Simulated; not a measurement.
# MgI2, r2SCANh: a self-consistent calculation at fixed positions

Program: an electronic-structure code (development build), plane waves with its own PAW datasets. The cell matches entry 2013551 of the Crystallography Open Database, at 0.996 times its volume per atom.

## Input

Lengths are in Å, energies in eV and positions fractional. Keys for the starting density, mixing and convergence are left out.

```yaml
crystal:
  lattice:
    - [4.147885, 0.0, 0.0]
    - [-2.073942, 3.592174, 0.0]
    - [0.0, 0.0, 6.852393]
  atoms:
    - { symbol: Mg, position: [0.0, 0.0, 0.0] }
    - { symbol: I, position: [0.3333, 0.6667, 0.75763] }
    - { symbol: I, position: [0.6667, 0.3333, 0.24237] }
kpoints:
  mp_grid: { grid: [3, 3, 2], shift: [0, 0, 0] }
magnetization:
  spin_polarized: false
scf:
  occupations: { method: fermi_dirac }
hamiltonian:
  pseudopotentials: { kind: paw }
  xc: r2scanh
basis:
  ecutwfc: 500
```

## Result

The hybrid ran on the mesh above. Its free energy and density were then corrected to a 5×5×3 mesh, by adding the change that an r2SCAN run showed between the two meshes.

- Free energy: -16986.1982 eV per cell, -5662.0661 eV per atom (its zero depends on the PAW datasets)
- Valence electrons: 44
- k-points at the start of the run: 8
- Spin: not polarised

Electrons near each atom are the smooth valence density's integral over a sphere (radii in Å: Mg 1.40, I 1.40). The spheres may overlap, only waves up to 11 Å⁻¹ are summed, and the values aren't ionic charges.

| Atom | Electrons |
|---|---|
| Mg 1 | 8.78 |
| I 2 | 15.16 |
| I 3 | 15.16 |

Long-wave Fourier components of the smooth valence density, as its integral over the cell times exp(-iG·r), in electrons:

| h k l | d, Å | Re | Im |
|---|---|---|---|
| 0 0 1 | 6.852 | 10.4 | 0.00 |
| 0 1 0 | 3.592 | -4.11 | 0.00 |
| 1 0 0 | 3.592 | -4.11 | 0.00 |
| 1 -1 0 | 3.592 | -4.12 | 0.00 |
| 0 0 2 | 3.426 | -15.0 | 0.00 |
| 0 1 1 | 3.182 | -11.8 | 0.00 |
| 0 1 -1 | 3.182 | 25.0 | 0.00 |
| 1 0 1 | 3.182 | 25.0 | 0.00 |
| 1 0 -1 | 3.182 | -11.8 | 0.00 |
| 1 -1 1 | 3.182 | -11.8 | 0.00 |
| 1 -1 -1 | 3.182 | 25.0 | 0.00 |
| 0 1 2 | 2.479 | 13.3 | 0.00 |
| 0 1 -2 | 2.479 | 16.2 | 0.00 |
| 1 0 2 | 2.479 | 16.2 | 0.00 |

This state isn't known to be the ground state.
